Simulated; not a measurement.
# YCs2H6MoCuKNa2O2, LDA: a self-consistent calculation at fixed positions

Program: an electronic-structure code (development build), plane waves with its own PAW datasets. The cell is a stack of two films. It was generated, and needn't be a real material.

## Input

Lengths are in Å, energies in eV and positions fractional. Keys for the starting density, mixing and convergence are left out.

```yaml
crystal:
  lattice:
    - [6.133921, 0.027958, -0.06503]
    - [0.028243, 6.136163, 0.081675]
    - [-0.081753, 0.101643, 7.734717]
  atoms:
    - { symbol: "Y", position: [0.831443, 0.892475, 0.131983] }
    - { symbol: Cs, position: [0.324402, 0.895204, 0.420094] }
    - { symbol: Cs, position: [0.824584, 0.397468, 0.420875] }
    - { symbol: H, position: [0.548678, 0.611545, 0.12988] }
    - { symbol: H, position: [0.105424, 0.613813, 0.127907] }
    - { symbol: H, position: [0.113075, 0.171923, 0.126362] }
    - { symbol: H, position: [0.544022, 0.178906, 0.125828] }
    - { symbol: H, position: [0.329815, 0.39903, 0.382925] }
    - { symbol: H, position: [0.828049, 0.889914, 0.460142] }
    - { symbol: Mo, position: [0.329262, 0.395878, 0.130955], spin: 2.0 }
    - { symbol: Cu, position: [0.570447, 0.684264, 0.782923], spin: 1.0 }
    - { symbol: K, position: [0.071225, 0.56365, 0.83327] }
    - { symbol: Na, position: [0.314542, 0.155947, 0.795117] }
    - { symbol: Na, position: [0.816822, 0.161435, 0.793556] }
    - { symbol: O, position: [0.56818, 0.938022, 0.672717] }
    - { symbol: O, position: [0.570985, 0.441355, 0.889118] }
kpoints:
  mp_grid: { grid: [3, 3, 3], shift: [0.5, 0.0, 0.5] }
magnetization:
  spin_polarized: true
scf:
  occupations: { method: fermi_dirac }
hamiltonian:
  pseudopotentials: { kind: paw }
  xc: lda
basis:
  ecutwfc: 420
```

## Result

- Free energy: -31783.9988 eV per cell, -1986.4999 eV per atom (its zero depends on the PAW datasets)
- Energy extrapolated to zero smearing: -31783.9188 eV per cell
- Valence electrons: 107
- k-points at the start of the run: 14
- Spin: collinear
- Total spin moment of the cell: about 1.3 μB

Electrons near each atom are the smooth valence density's integral over a sphere (radii in Å: Y 1.40, Cs 1.40, H 0.66, Mo 1.40, Cu 1.40, K 1.40, Na 1.40, O 0.95). The spheres may overlap, only waves up to 11 Å⁻¹ are summed, and the values aren't ionic charges. The spin moments are the program's own, from other spheres that don't overlap.

| Atom | Electrons | Spin moment, μB |
|---|---|---|
| Y 1 | 8.69 | -0.08 |
| Cs 2 | 6.74 | 0.00 |
| Cs 3 | 6.69 | 0.00 |
| H 4 | 0.62 | 0.00 |
| H 5 | 0.65 | 0.01 |
| H 6 | 0.62 | 0.00 |
| H 7 | 0.64 | 0.01 |
| H 8 | 0.60 | 0.00 |
| H 9 | 0.54 | 0.00 |
| Mo 10 | 12.51 | 0.75 |
| Cu 11 | 19.73 | 0.01 |
| K 12 | 7.94 | 0.01 |
| Na 13 | 8.41 | 0.00 |
| Na 14 | 8.42 | -0.01 |
| O 15 | 5.63 | -0.01 |
| O 16 | 5.63 | 0.03 |

Long-wave Fourier components of the smooth valence density, as its integral over the cell times exp(-iG·r), in electrons:

| h k l | d, Å | Re | Im |
|---|---|---|---|
| 0 0 1 | 7.731 | 17.1 | 22.6 |
| 0 1 0 | 6.134 | -8.38 | 3.46 |
| 1 0 0 | 6.133 | -21.3 | 5.53 |
| 0 1 1 | 4.869 | -18.3 | -3.58 |
| 1 0 -1 | 4.855 | 8.34 | 13.7 |
| 1 0 1 | 4.755 | -13.7 | -17.7 |
| 0 1 -1 | 4.744 | -3.54 | -3.36 |
| 1 1 0 | 4.358 | -6.04 | -3.17 |
| 1 -1 0 | 4.316 | 14.5 | 14.1 |
| 0 0 2 | 3.866 | -27.8 | 9.74 |
| 1 -1 -1 | 3.824 | 27.6 | 6.93 |
| 1 1 1 | 3.803 | 21.5 | 11.3 |
| 1 1 -1 | 3.790 | -19.0 | 19.1 |
| 1 -1 1 | 3.716 | 10.8 | 2.26 |

This state isn't known to be the ground state.
